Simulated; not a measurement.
# Cl8Fe2, PBE: a self-consistent calculation at fixed positions

Program: an electronic-structure code (development build), plane waves with its own PAW datasets. The cell is a crystal's, with a point defect. It was generated, and needn't be a real material.

## Input

Lengths are in Å, energies in eV and positions fractional. Keys for the starting density, mixing and convergence are left out.

```yaml
crystal:
  lattice:
    - [-0.025867, 6.823113, -0.011847]
    - [4.034979, -3.434105, 4.394095]
    - [4.318052, 3.403245, -4.398326]
  atoms:
    - { symbol: Cl, position: [0.69049, 0.185547, 0.844512] }
    - { symbol: Cl, position: [0.352707, 0.790358, 0.119896] }
    - { symbol: Cl, position: [0.259613, 0.76336, 0.709288] }
    - { symbol: Cl, position: [0.213265, 0.222265, 0.321102] }
    - { symbol: Cl, position: [0.740186, 0.248748, 0.32006] }
    - { symbol: Cl, position: [0.770017, 0.74088, 0.714689] }
    - { symbol: Cl, position: [0.202339, 0.22114, 0.840365] }
    - { symbol: Fe, position: [0.763426, 0.75961, 0.202404] }
    - { symbol: Fe, position: [0.254204, 0.986926, 0.980495] }
    - { symbol: Cl, position: [0.787122, 0.002029, 0.006144] }
kpoints:
  mp_grid: { grid: [4, 3, 3], shift: [0.5, 0.5, 0.0] }
magnetization:
  spin_polarized: false
scf:
  occupations: { method: fermi_dirac }
  lower_state_search: "off"
hamiltonian:
  pseudopotentials: { kind: paw }
  xc: pbe
basis:
  ecutwfc: 420
```

## Result

- Free energy: -17591.8791 eV per cell, -1759.1879 eV per atom (its zero depends on the PAW datasets)
- Energy extrapolated to zero smearing: -17591.5764 eV per cell
- Valence electrons: 88
- k-points at the start of the run: 18
- Spin: not polarised

Electrons near each atom are the smooth valence density's integral over a sphere (radii in Å: Cl 1.28, Fe 1.40). The spheres may overlap, only waves up to 11 Å⁻¹ are summed, and the values aren't ionic charges.

| Atom | Electrons |
|---|---|
| Cl 1 | 6.18 |
| Cl 2 | 6.14 |
| Cl 3 | 6.20 |
| Cl 4 | 6.08 |
| Cl 5 | 6.04 |
| Cl 6 | 6.07 |
| Cl 7 | 6.13 |
| Fe 8 | 14.87 |
| Fe 9 | 15.75 |
| Cl 10 | 6.22 |

Long-wave Fourier components of the smooth valence density, as its integral over the cell times exp(-iG·r), in electrons:

| h k l | d, Å | Re | Im |
|---|---|---|---|
| 0 0 1 | 6.161 | 27.2 | -5.56 |
| 0 1 0 | 5.945 | 27.0 | 9.85 |
| 1 -1 1 | 5.397 | 3.60 | -16.5 |
| 1 0 0 | 5.378 | -0.30 | 0.50 |
| 1 -1 0 | 5.303 | 8.24 | -7.26 |
| 1 0 1 | 5.263 | 10.3 | -7.35 |
| 0 1 -1 | 4.390 | 15.4 | 3.85 |
| 0 1 1 | 4.174 | 24.5 | 6.57 |
| 1 0 -1 | 3.415 | -12.5 | -6.70 |
| 1 -1 2 | 3.414 | -7.03 | -10.6 |
| 2 -1 1 | 3.412 | -7.37 | 3.16 |
| 1 -2 1 | 3.349 | -9.20 | -13.1 |
| 1 -1 -1 | 3.343 | -2.19 | 2.57 |
| 1 1 0 | 3.330 | -8.14 | -10.1 |

This state isn't known to be the ground state.
